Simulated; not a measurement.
# NdCd2B, r2SCAN: a self-consistent calculation at fixed positions

Program: an electronic-structure code (development build), plane waves with its own PAW datasets. The cell is a known structure type with other elements put in, then strained and with its atoms displaced. It was generated, and needn't be a real material.

## Input

Lengths are in Å, energies in eV and positions fractional. Keys for the starting density, mixing and convergence are left out.

```yaml
crystal:
  lattice:
    - [0.016874, 3.265482, 3.283035]
    - [3.200284, 0.032795, 3.267114]
    - [3.25937, 3.308647, -0.026291]
  atoms:
    - { symbol: Nd, position: [0.491244, 0.4913, 0.497468] }
    - { symbol: Cd, position: [0.261347, 0.27427, 0.214902] }
    - { symbol: Cd, position: [0.773105, 0.745574, 0.749557] }
    - { symbol: B, position: [0.011249, 0.016989, 0.025619] }
kpoints:
  mp_grid: { grid: [5, 5, 5], shift: [0.0, 0.5, 0.5] }
magnetization:
  spin_polarized: false
scf:
  occupations: { method: cold, width: 0.0387 }
hamiltonian:
  pseudopotentials: { kind: paw }
  xc: r2scan
basis:
  ecutwfc: 500
```

## Result

- Free energy: -24032.1425 eV per cell, -6008.0356 eV per atom (its zero depends on the PAW datasets)
- Energy extrapolated to zero smearing: -24032.1416 eV per cell
- Valence electrons: 57
- k-points at the start of the run: 63
- Spin: not polarised

Electrons near each atom are the smooth valence density's integral over a sphere (radii in Å: Nd 1.40, Cd 1.40, B 1.15). The spheres may overlap, only waves up to 11 Å⁻¹ are summed, and the values aren't ionic charges.

| Atom | Electrons |
|---|---|
| Nd 1 | 11.88 |
| Cd 2 | 19.07 |
| Cd 3 | 19.06 |
| B 4 | 2.27 |

Long-wave Fourier components of the smooth valence density, as its integral over the cell times exp(-iG·r), in electrons:

| h k l | d, Å | Re | Im |
|---|---|---|---|
| 0 0 1 | 3.814 | -3.33 | -0.06 |
| 1 1 1 | 3.773 | -8.30 | -1.59 |
| 1 0 0 | 3.747 | -5.39 | -0.72 |
| 0 1 0 | 3.722 | -9.21 | -0.49 |
| 1 1 0 | 3.288 | -19.3 | 5.40 |
| 1 0 1 | 3.270 | -19.4 | 0.09 |
| 0 1 1 | 3.220 | -19.6 | -1.25 |
| 0 1 -1 | 2.322 | 26.1 | -3.49 |
| 1 1 2 | 2.322 | 26.3 | 1.40 |
| 1 0 -1 | 2.316 | 26.1 | -4.49 |
| 2 1 1 | 2.315 | 26.2 | -3.10 |
| 1 2 1 | 2.286 | 26.0 | -2.12 |
| 1 -1 0 | 2.268 | 25.8 | -0.94 |
| 1 1 -1 | 1.991 | -5.62 | 0.51 |

This state isn't known to be the ground state.
